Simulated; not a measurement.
# Ba2Cu2Ca2H6, r2SCAN: a self-consistent calculation at fixed positions

Program: an electronic-structure code (development build), plane waves with its own PAW datasets. The cell is a known structure type with other elements put in, then strained and with its atoms displaced. It was generated, and needn't be a real material.

## Input

Lengths are in Å, energies in eV and positions fractional. Keys for the starting density, mixing and convergence are left out.

```yaml
crystal:
  lattice:
    - [3.016619, 5.430462, -0.022941]
    - [-3.120624, 5.49051, 0.007097]
    - [-0.030102, -0.009167, 6.217745]
  atoms:
    - { symbol: Ba, position: [0.688812, 0.635682, 0.255958] }
    - { symbol: Ba, position: [0.311962, 0.328445, 0.759126] }
    - { symbol: Cu, position: [0.330359, 0.332748, 0.245988] }
    - { symbol: Cu, position: [0.684769, 0.619671, 0.762079] }
    - { symbol: Ca, position: [0.989937, 0.005374, 0.979031] }
    - { symbol: Ca, position: [0.975753, 0.008741, 0.493081] }
    - { symbol: H, position: [0.157843, 0.173818, 0.220636] }
    - { symbol: H, position: [0.827879, 0.321041, 0.758311] }
    - { symbol: H, position: [0.705883, 0.147215, 0.2311] }
    - { symbol: H, position: [0.83864, 0.839356, 0.748674] }
    - { symbol: H, position: [0.159139, 0.676403, 0.263615] }
    - { symbol: H, position: [0.294046, 0.838875, 0.747472] }
kpoints:
  mp_grid: { grid: [4, 4, 3], shift: [0.5, 0.0, 0.0] }
magnetization:
  spin_polarized: false
scf:
  occupations: { method: fermi_dirac }
  lower_state_search: "off"
hamiltonian:
  pseudopotentials: { kind: paw }
  xc: r2scan
basis:
  ecutwfc: 500
```

## Result

- Free energy: -28931.5446 eV per cell, -2410.9620 eV per atom (its zero depends on the PAW datasets)
- Energy extrapolated to zero smearing: -28931.4970 eV per cell
- Valence electrons: 84
- k-points at the start of the run: 24
- Spin: not polarised

Electrons near each atom are the smooth valence density's integral over a sphere (radii in Å: Ba 1.40, Cu 1.40, Ca 1.40, H 0.66). The spheres may overlap, only waves up to 11 Å⁻¹ are summed, and the values aren't ionic charges.

| Atom | Electrons |
|---|---|
| Ba 1 | 7.37 |
| Ba 2 | 7.37 |
| Cu 3 | 18.37 |
| Cu 4 | 18.42 |
| Ca 5 | 8.56 |
| Ca 6 | 8.54 |
| H 7 | 0.63 |
| H 8 | 0.68 |
| H 9 | 0.65 |
| H 10 | 0.63 |
| H 11 | 0.63 |
| H 12 | 0.63 |

Long-wave Fourier components of the smooth valence density, as its integral over the cell times exp(-iG·r), in electrons:

| h k l | d, Å | Re | Im |
|---|---|---|---|
| 0 0 1 | 6.218 | 2.12 | 0.72 |
| 1 1 0 | 5.460 | -5.01 | -1.19 |
| 0 1 0 | 5.394 | -12.0 | -4.81 |
| 1 0 0 | 5.306 | -3.19 | 2.51 |
| 1 1 -1 | 4.109 | -22.6 | -3.93 |
| 1 1 1 | 4.096 | 21.0 | 1.75 |
| 0 1 1 | 4.089 | -19.1 | -2.21 |
| 0 1 -1 | 4.060 | 17.0 | 2.09 |
| 1 0 -1 | 4.056 | 20.1 | -2.13 |
| 1 0 1 | 4.016 | -21.4 | 1.77 |
| 1 2 0 | 3.157 | 45.7 | 9.35 |
| 0 0 2 | 3.109 | -29.5 | 3.88 |
| 2 1 0 | 3.104 | 46.7 | 4.47 |
| 1 -1 0 | 3.068 | 45.1 | -4.65 |

This state isn't known to be the ground state.
